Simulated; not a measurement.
# SnCl2N2H4, PBEsol: a self-consistent calculation at fixed positions

Program: an electronic-structure code (development build), plane waves with its own PAW datasets. The cell is a known structure type with other elements put in, then strained and with its atoms displaced. It was generated, and needn't be a real material.

## Input

Lengths are in Å, energies in eV and positions fractional. Keys for the starting density, mixing and convergence are left out.

```yaml
crystal:
  lattice:
    - [-0.030232, 3.79859, 0.030765]
    - [6.171004, -1.949049, -0.079535]
    - [1.630038, -0.058656, -5.413997]
  atoms:
    - { symbol: Sn, position: [0.985353, 0.997646, 0.00275] }
    - { symbol: Cl, position: [0.884332, 0.764665, 0.750686] }
    - { symbol: Cl, position: [0.129806, 0.243808, 0.242908] }
    - { symbol: "N", position: [0.590781, 0.21932, 0.757073] }
    - { symbol: "N", position: [0.371077, 0.763938, 0.232161] }
    - { symbol: H, position: [0.60108, 0.2057, 0.567276] }
    - { symbol: H, position: [0.407821, 0.795108, 0.417189] }
    - { symbol: H, position: [0.696185, 0.398234, 0.764889] }
    - { symbol: H, position: [0.307254, 0.593993, 0.218528] }
kpoints:
  mp_grid: { grid: [5, 3, 4], shift: [0.0, 0.5, 0.5] }
magnetization:
  spin_polarized: false
scf:
  occupations: { method: fermi_dirac }
  lower_state_search: "off"
hamiltonian:
  pseudopotentials: { kind: paw }
  xc: pbesol
basis:
  ecutwfc: 420
```

## Result

- Free energy: -8894.0676 eV per cell, -988.2297 eV per atom (its zero depends on the PAW datasets)
- Energy extrapolated to zero smearing: -8894.0676 eV per cell
- Valence electrons: 42
- k-points at the start of the run: 30
- Spin: not polarised

Electrons near each atom are the smooth valence density's integral over a sphere (radii in Å: Sn 1.40, Cl 1.28, N 1.02, H 0.66). The spheres may overlap, only waves up to 11 Å⁻¹ are summed, and the values aren't ionic charges.

| Atom | Electrons |
|---|---|
| Sn 1 | 12.15 |
| Cl 2 | 6.26 |
| Cl 3 | 6.25 |
| N 4 | 4.96 |
| N 5 | 4.98 |
| H 6 | 0.80 |
| H 7 | 0.77 |
| H 8 | 0.79 |
| H 9 | 0.84 |

Long-wave Fourier components of the smooth valence density, as its integral over the cell times exp(-iG·r), in electrons:

| h k l | d, Å | Re | Im |
|---|---|---|---|
| 0 1 0 | 5.876 | 12.8 | 0.19 |
| 0 0 1 | 5.396 | 11.2 | -0.18 |
| 0 1 1 | 4.740 | 9.73 | 0.87 |
| 1 -1 0 | 3.625 | 8.65 | 0.24 |
| 1 0 0 | 3.603 | 7.99 | -0.10 |
| 0 1 -1 | 3.490 | 8.22 | -0.17 |
| 1 -1 -1 | 3.171 | -2.41 | 0.86 |
| 1 0 1 | 3.107 | -2.11 | -0.04 |
| 0 2 1 | 2.980 | 8.34 | 0.30 |
| 0 2 0 | 2.938 | -5.87 | -0.06 |
| 1 0 -1 | 2.897 | 18.2 | 0.76 |
| 1 -1 1 | 2.870 | 18.1 | 0.94 |
| 0 1 2 | 2.787 | 7.14 | -0.10 |
| 1 -2 0 | 2.741 | 8.44 | 0.44 |

This state isn't known to be the ground state.
